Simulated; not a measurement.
# O3PbTi, a composed functional: a self-consistent calculation at fixed positions

Program: an electronic-structure code (development build), plane waves with its own PAW datasets. The cell is strained, with displaced atoms. It was generated, and needn't be a real material.

## Input

Lengths are in Å, energies in eV and positions fractional. Keys for the starting density, mixing and convergence are left out.

```yaml
crystal:
  lattice:
    - [3.88736303, 0.01482711, 0.12991342]
    - [0.01482711, 4.02459476, 0.02604655]
    - [0.13759728, 0.0275871, 4.10183696]
  atoms:
    - { symbol: O, position: [0.4952905, 0.99750494, 0.61303965] }
    - { symbol: O, position: [0.00208677, 0.49835757, 0.60668155] }
    - { symbol: O, position: [0.47683658, 0.47171678, 0.1317487] }
    - { symbol: Pb, position: [0.98819519, 0.97811158, 0.01840594] }
    - { symbol: Ti, position: [0.51733603, 0.50338345, 0.53074104], spin: 1.0 }
kpoints:
  mp_grid: { grid: [3, 3, 3], shift: [0, 0, 0] }
magnetization:
  spin_polarized: true
scf:
  occupations: { method: fermi_dirac }
hamiltonian:
  pseudopotentials: { kind: paw }
  xc: { preset: r2scan0, exx: 0.311 }
basis:
  ecutwfc: 500
```

## Result

The hybrid ran on the mesh above. Its free energy and density were then corrected to a 5×5×5 mesh, by adding the change that an r2SCAN run showed between the two meshes.

- Free energy: -16128.8709 eV per cell, -3225.7742 eV per atom (its zero depends on the PAW datasets)
- Valence electrons: 44
- k-points at the start of the run: 14
- Spin: collinear, with every site's spin moment under 0.01 μB

Electrons near each atom are the smooth valence density's integral over a sphere (radii in Å: O 0.95, Pb 1.40, Ti 1.40). The spheres may overlap, only waves up to 11 Å⁻¹ are summed, and the values aren't ionic charges.

| Atom | Electrons |
|---|---|
| O 1 | 5.74 |
| O 2 | 5.78 |
| O 3 | 5.84 |
| Pb 4 | 11.75 |
| Ti 5 | 12.18 |

Long-wave Fourier components of the smooth valence density, as the integral over the cell of the density times exp(-iG·r), in electrons:

| h k l | d, Å | Re | Im |
|---|---|---|---|
| 0 0 1 | 4.095 | -3.62 | 3.34 |
| 0 1 0 | 4.024 | -4.30 | 0.58 |
| 1 0 0 | 3.881 | -4.21 | 0.65 |
| 1 0 1 | 2.916 | 10.4 | 0.49 |
| 0 1 1 | 2.889 | 10.4 | 1.49 |
| 0 1 -1 | 2.852 | 11.3 | -0.92 |
| 1 1 0 | 2.803 | 8.83 | 1.78 |
| 1 -1 0 | 2.784 | 9.16 | -1.12 |
| 1 0 -1 | 2.727 | 10.6 | -1.40 |
| 1 1 1 | 2.377 | 9.42 | -4.21 |
| 1 -1 1 | 2.345 | 8.14 | -7.08 |
| 1 -1 -1 | 2.261 | 7.82 | 6.86 |
| 1 1 -1 | 2.254 | 6.31 | 9.31 |
| 0 0 2 | 2.047 | 9.73 | -12.2 |

This state isn't known to be the ground state. A hybrid can settle in a wrong state on a partly filled d or f shell, so these values are doubtful.
